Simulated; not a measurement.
# F4Te8, r2SCAN: a self-consistent calculation at fixed positions

Program: an electronic-structure code (development build), plane waves with its own PAW datasets. The cell is a known structure type with other elements put in, at an estimated volume. It was generated, and needn't be a real material.

## Input

Lengths are in Å, energies in eV and positions fractional. Keys for the starting density, mixing and convergence are left out.

```yaml
crystal:
  lattice:
    - [6.119011, 0.0, 0.0]
    - [0.0, 3.405295, 0.0]
    - [0.0, 0.0, 13.704948]
  atoms:
    - { symbol: F, position: [0.5414, 0.0, 0.9851] }
    - { symbol: F, position: [0.4586, 0.5, 0.4851] }
    - { symbol: F, position: [0.9005, 0.5, 0.0] }
    - { symbol: F, position: [0.0995, 0.0, 0.5] }
    - { symbol: Te, position: [0.2941, 0.5, 0.0965] }
    - { symbol: Te, position: [0.7059, 0.0, 0.5965] }
    - { symbol: Te, position: [0.3559, 0.0, 0.3449] }
    - { symbol: Te, position: [0.6441, 0.5, 0.8449] }
    - { symbol: Te, position: [0.8517, 0.5, 0.3893] }
    - { symbol: Te, position: [0.1483, 0.0, 0.8893] }
    - { symbol: Te, position: [0.8002, 0.0, 0.14] }
    - { symbol: Te, position: [0.1998, 0.5, 0.64] }
kpoints:
  mp_grid: { grid: [3, 5, 2], shift: [0.0, 0.5, 0.0] }
magnetization:
  spin_polarized: false
scf:
  occupations: { method: fermi_dirac, width: 0.0374 }
  lower_state_search: "off"
hamiltonian:
  pseudopotentials: { kind: paw }
  xc: r2scan
basis:
  ecutwfc: 500
```

## Result

- Free energy: -59186.1227 eV per cell, -4932.1769 eV per atom (its zero depends on the PAW datasets)
- Energy extrapolated to zero smearing: -59186.0947 eV per cell
- Valence electrons: 156
- k-points at the start of the run: 12
- Spin: not polarised

Electrons near each atom are the smooth valence density's integral over a sphere (radii in Å: F 0.96, Te 1.40). The spheres may overlap, only waves up to 11 Å⁻¹ are summed, and the values aren't ionic charges.

| Atom | Electrons |
|---|---|
| F 1 | 6.65 |
| F 2 | 6.65 |
| F 3 | 6.65 |
| F 4 | 6.65 |
| Te 5 | 13.78 |
| Te 6 | 13.78 |
| Te 7 | 13.73 |
| Te 8 | 13.73 |
| Te 9 | 13.78 |
| Te 10 | 13.78 |
| Te 11 | 13.73 |
| Te 12 | 13.73 |

Long-wave Fourier components of the smooth valence density, as its integral over the cell times exp(-iG·r), in electrons:

| h k l | d, Å | Re | Im |
|---|---|---|---|
| 0 0 2 | 6.853 | 25.7 | 2.34 |
| 1 0 0 | 6.119 | -1.63 | 0.00 |
| 1 0 1 | 5.587 | 0.94 | 1.44 |
| 1 0 -1 | 5.587 | -0.94 | 1.44 |
| 1 0 2 | 4.564 | 2.63 | -3.11 |
| 1 0 -2 | 4.564 | 2.63 | 3.11 |
| 1 0 3 | 3.661 | 0.31 | -10.9 |
| 1 0 -3 | 3.661 | -0.31 | -10.9 |
| 0 0 4 | 3.426 | -46.4 | -8.57 |
| 0 1 1 | 3.305 | 0.38 | -6.63 |
| 0 1 -1 | 3.305 | 0.38 | 6.63 |
| 2 0 0 | 3.059 | -28.2 | 0.00 |
| 1 0 4 | 2.990 | -4.52 | 13.3 |
| 1 0 -4 | 2.990 | -4.52 | -13.3 |

This state isn't known to be the ground state.
